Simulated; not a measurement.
# P4Li4Sm4, PBE +U: a self-consistent calculation at fixed positions

Program: an electronic-structure code (development build), plane waves with its own PAW datasets. The cell is a known structure type with other elements put in, at an estimated volume. It was generated, and needn't be a real material.

## Input

Lengths are in Å, energies in eV and positions fractional. Keys for the starting density, mixing and convergence are left out.

```yaml
crystal:
  lattice:
    - [3.72166948, 3.72166948, 0.0]
    - [3.72166948, -3.72166948, 0.0]
    - [0.0, 0.0, 7.78983663]
  atoms:
    - { symbol: P, position: [0.0, 0.0, 0.0] }
    - { symbol: P, position: [0.5, 0.5, 0.0] }
    - { symbol: P, position: [0.0, 0.5, 0.0] }
    - { symbol: P, position: [0.5, 0.0, 0.0] }
    - { symbol: Li, position: [0.25, 0.25, 0.65] }
    - { symbol: Li, position: [0.75, 0.75, 0.65] }
    - { symbol: Li, position: [0.25, 0.75, 0.35] }
    - { symbol: Li, position: [0.75, 0.25, 0.35] }
    - { symbol: Sm, position: [0.25, 0.25, 0.265] }
    - { symbol: Sm, position: [0.75, 0.75, 0.265] }
    - { symbol: Sm, position: [0.25, 0.75, 0.735] }
    - { symbol: Sm, position: [0.75, 0.25, 0.735] }
kpoints:
  mp_grid: { grid: [4, 4, 3], shift: [0.0, 0.0, 0.5] }
magnetization:
  spin_polarized: true
scf:
  occupations: { method: fermi_dirac, width: 0.0366 }
hamiltonian:
  pseudopotentials: { kind: paw }
  xc: pbe
  hubbard:
    projectors: all-electron-ortho-atomic
    sites: [{ species: Sm, l: f, u: 4.05, j: 0.48 }]
basis:
  ecutwfc: 420
```

## Result

- Free energy: -36815.4027 eV per cell, -3067.9502 eV per atom (its zero depends on the PAW datasets)
- Energy extrapolated to zero smearing: -36815.3849 eV per cell
- Valence electrons: 96
- k-points at the start of the run: 26 (the crystal's symmetry wasn't imposed)
- Spin: collinear
- Total spin moment of the cell: about -25.7 μB

Electrons near each atom are the smooth valence density's integral over a sphere (radii in Å: P 1.39, Li 1.40, Sm 1.40). The spheres may overlap, only waves up to 11 Å⁻¹ are summed, and the values aren't ionic charges. The spin moments are the program's own, from other spheres that don't overlap.

| Atom | Electrons | Spin moment, μB |
|---|---|---|
| P 1 | 4.65 | 0.03 |
| P 2 | 4.65 | 0.03 |
| P 3 | 4.65 | 0.03 |
| P 4 | 4.65 | 0.03 |
| Li 5 | 2.83 | -0.17 |
| Li 6 | 2.83 | -0.17 |
| Li 7 | 2.83 | -0.17 |
| Li 8 | 2.83 | -0.17 |
| Sm 9 | 14.07 | -5.70 |
| Sm 10 | 14.07 | -5.70 |
| Sm 11 | 14.07 | -5.70 |
| Sm 12 | 14.07 | -5.70 |

Long-wave Fourier components of the smooth valence density, as its integral over the cell times exp(-iG·r), in electrons:

| h k l | d, Å | Re | Im |
|---|---|---|---|
| 0 0 1 | 7.790 | 5.55 | 0.00 |
| 0 0 2 | 3.895 | -34.0 | 0.00 |
| 1 1 1 | 3.358 | 0.00 | 32.6 |
| 1 1 -1 | 3.358 | 0.00 | -32.6 |
| 1 -1 1 | 3.358 | 0.00 | -32.6 |
| 1 -1 -1 | 3.358 | 0.00 | 32.6 |
| 1 1 2 | 2.691 | 0.00 | 0.64 |
| 1 1 -2 | 2.691 | 0.00 | -0.64 |
| 1 -1 2 | 2.691 | 0.00 | -0.64 |
| 1 -1 -2 | 2.691 | 0.00 | 0.64 |
| 0 2 0 | 2.632 | -32.0 | 0.00 |
| 2 0 0 | 2.632 | -32.0 | 0.00 |
| 0 0 3 | 2.597 | 18.6 | 0.00 |
| 0 2 1 | 2.493 | 10.8 | 0.00 |

This state isn't known to be the ground state. An open f shell has many self-consistent states, and a run often ends in a higher one.
